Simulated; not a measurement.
# F6MgPd, r2SCAN: a self-consistent calculation at fixed positions

Program: an electronic-structure code (development build), plane waves with its own PAW datasets. The cell matches entry 1537398 of the Crystallography Open Database, at 1.017 times its volume per atom.

## Input

Lengths are in Å, energies in eV and positions fractional. Keys for the starting density, mixing and convergence are left out.

```yaml
crystal:
  lattice:
    - [2.50376348, 1.44554633, 4.51816688]
    - [-2.50376348, 1.44554633, 4.51816688]
    - [0.0, -2.89109267, 4.51816688]
  atoms:
    - { symbol: F, position: [0.244, 0.624, 0.907] }
    - { symbol: F, position: [0.907, 0.244, 0.624] }
    - { symbol: F, position: [0.624, 0.907, 0.244] }
    - { symbol: F, position: [0.756, 0.376, 0.093] }
    - { symbol: F, position: [0.093, 0.756, 0.376] }
    - { symbol: F, position: [0.376, 0.093, 0.756] }
    - { symbol: Mg, position: [0.5, 0.5, 0.5] }
    - { symbol: Pd, position: [0.0, 0.0, 0.0] }
kpoints:
  mp_grid: { grid: [4, 4, 4], shift: [0.5, 0.5, 0.5] }
magnetization:
  spin_polarized: false
scf:
  occupations: { method: gaussian, width: 0.0433 }
  lower_state_search: "off"
hamiltonian:
  pseudopotentials: { kind: paw }
  xc: r2scan
basis:
  ecutwfc: 500
```

## Result

- Free energy: -13771.7074 eV per cell, -1721.4634 eV per atom (its zero depends on the PAW datasets)
- Energy extrapolated to zero smearing: -13771.7074 eV per cell
- Valence electrons: 70
- k-points at the start of the run: 12
- Spin: not polarised

Electrons near each atom are the smooth valence density's integral over a sphere (radii in Å: F 0.96, Mg 1.40, Pd 1.40). The spheres may overlap, only waves up to 11 Å⁻¹ are summed, and the values aren't ionic charges.

| Atom | Electrons |
|---|---|
| F 1 | 6.77 |
| F 2 | 6.77 |
| F 3 | 6.77 |
| F 4 | 6.77 |
| F 5 | 6.77 |
| F 6 | 6.77 |
| Mg 7 | 9.24 |
| Pd 8 | 18.68 |

Long-wave Fourier components of the smooth valence density, as its integral over the cell times exp(-iG·r), in electrons:

| h k l | d, Å | Re | Im |
|---|---|---|---|
| 1 1 1 | 4.518 | 12.1 | 0.00 |
| 0 0 1 | 4.130 | 7.75 | 0.00 |
| 0 1 0 | 4.130 | 7.75 | 0.00 |
| 1 0 0 | 4.130 | 7.75 | 0.00 |
| 1 0 1 | 3.653 | 23.6 | 0.00 |
| 0 1 1 | 3.653 | 23.6 | 0.00 |
| 1 1 0 | 3.653 | 23.6 | 0.00 |
| 1 1 2 | 2.670 | 14.6 | 0.00 |
| 1 2 1 | 2.670 | 14.6 | 0.00 |
| 2 1 1 | 2.670 | 14.6 | 0.00 |
| 1 -1 0 | 2.504 | 2.01 | 0.00 |
| 0 1 -1 | 2.504 | 2.01 | 0.00 |
| 1 0 -1 | 2.504 | 2.01 | 0.00 |
| 2 1 2 | 2.299 | 1.86 | 0.00 |

This state isn't known to be the ground state.
